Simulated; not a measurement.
# Bi2Cl4Cu2Ir2, a composed functional: a self-consistent calculation at fixed positions

Program: an electronic-structure code (development build), plane waves with its own PAW datasets. The cell is a known structure type with other elements put in, at an estimated volume. It was generated, and needn't be a real material.

## Input

Lengths are in Å, energies in eV and positions fractional. Keys for the starting density, mixing and convergence are left out.

```yaml
crystal:
  lattice:
    - [3.930148, 0.0, 0.0]
    - [1.965074, -6.330419, 0.0]
    - [0.0, 0.0, -8.512844]
  atoms:
    - { symbol: Bi, position: [0.2997, 0.4006, 0.75] }
    - { symbol: Bi, position: [0.7003, 0.5994, 0.25] }
    - { symbol: Cl, position: [0.35239, 0.29522, 0.43825] }
    - { symbol: Cl, position: [0.64761, 0.70478, 0.93825] }
    - { symbol: Cl, position: [0.64761, 0.70478, 0.56175] }
    - { symbol: Cl, position: [0.35239, 0.29522, 0.06175] }
    - { symbol: Cu, position: [0.0, 0.0, 0.5] }
    - { symbol: Cu, position: [0.0, 0.0, 0.0] }
    - { symbol: Ir, position: [0.93727, 0.12546, 0.75] }
    - { symbol: Ir, position: [0.06273, 0.87454, 0.25] }
kpoints:
  mp_grid: { grid: [3, 2, 1], shift: [0, 0, 0] }
magnetization:
  spin_polarized: false
scf:
  occupations: { method: fermi_dirac, width: 0.0531 }
hamiltonian:
  pseudopotentials: { kind: paw }
  xc:
    exchange: pbe
    correlation: pbe
    exx: { coeff: 0.271, omega: 0.332 }
basis:
  ecutwfc: 420
```

## Result

The hybrid ran on the mesh above. Its free energy and density were then corrected to a 5×3×2 mesh, by adding the change that a PBE run showed between the two meshes.

- Free energy: -66240.9083 eV per cell, -6624.0908 eV per atom (its zero depends on the PAW datasets)
- Valence electrons: 130
- k-points at the start of the run: 4
- Spin: not polarised

Electrons near each atom are the smooth valence density's integral over a sphere (radii in Å: Bi 1.40, Cl 1.28, Cu 1.40, Ir 1.40). The spheres may overlap, only waves up to 11 Å⁻¹ are summed, and the values aren't ionic charges.

| Atom | Electrons |
|---|---|
| Bi 1 | 12.79 |
| Bi 2 | 12.79 |
| Cl 3 | 6.18 |
| Cl 4 | 6.18 |
| Cl 5 | 6.18 |
| Cl 6 | 6.18 |
| Cu 7 | 18.68 |
| Cu 8 | 18.68 |
| Ir 9 | 16.18 |
| Ir 10 | 16.18 |

Long-wave Fourier components of the smooth valence density, as its integral over the cell times exp(-iG·r), in electrons:

| h k l | d, Å | Re | Im |
|---|---|---|---|
| 0 1 0 | 6.330 | 29.4 | 0.00 |
| 0 1 1 | 5.080 | 25.5 | 0.00 |
| 0 1 -1 | 5.080 | -25.5 | 0.00 |
| 0 0 2 | 4.256 | 0.08 | 0.00 |
| 1 0 0 | 3.753 | 37.1 | 0.00 |
| 1 1 0 | 3.753 | 37.1 | 0.00 |
| 0 1 2 | 3.532 | 26.4 | 0.00 |
| 0 1 -2 | 3.532 | 26.4 | 0.00 |
| 1 0 1 | 3.434 | 3.21 | 0.00 |
| 1 0 -1 | 3.434 | -3.21 | 0.00 |
| 1 1 1 | 3.434 | -3.21 | 0.00 |
| 1 1 -1 | 3.434 | 3.21 | 0.00 |
| 0 2 0 | 3.165 | 21.9 | 0.00 |
| 0 2 1 | 2.967 | 8.11 | 0.00 |

This state isn't known to be the ground state.
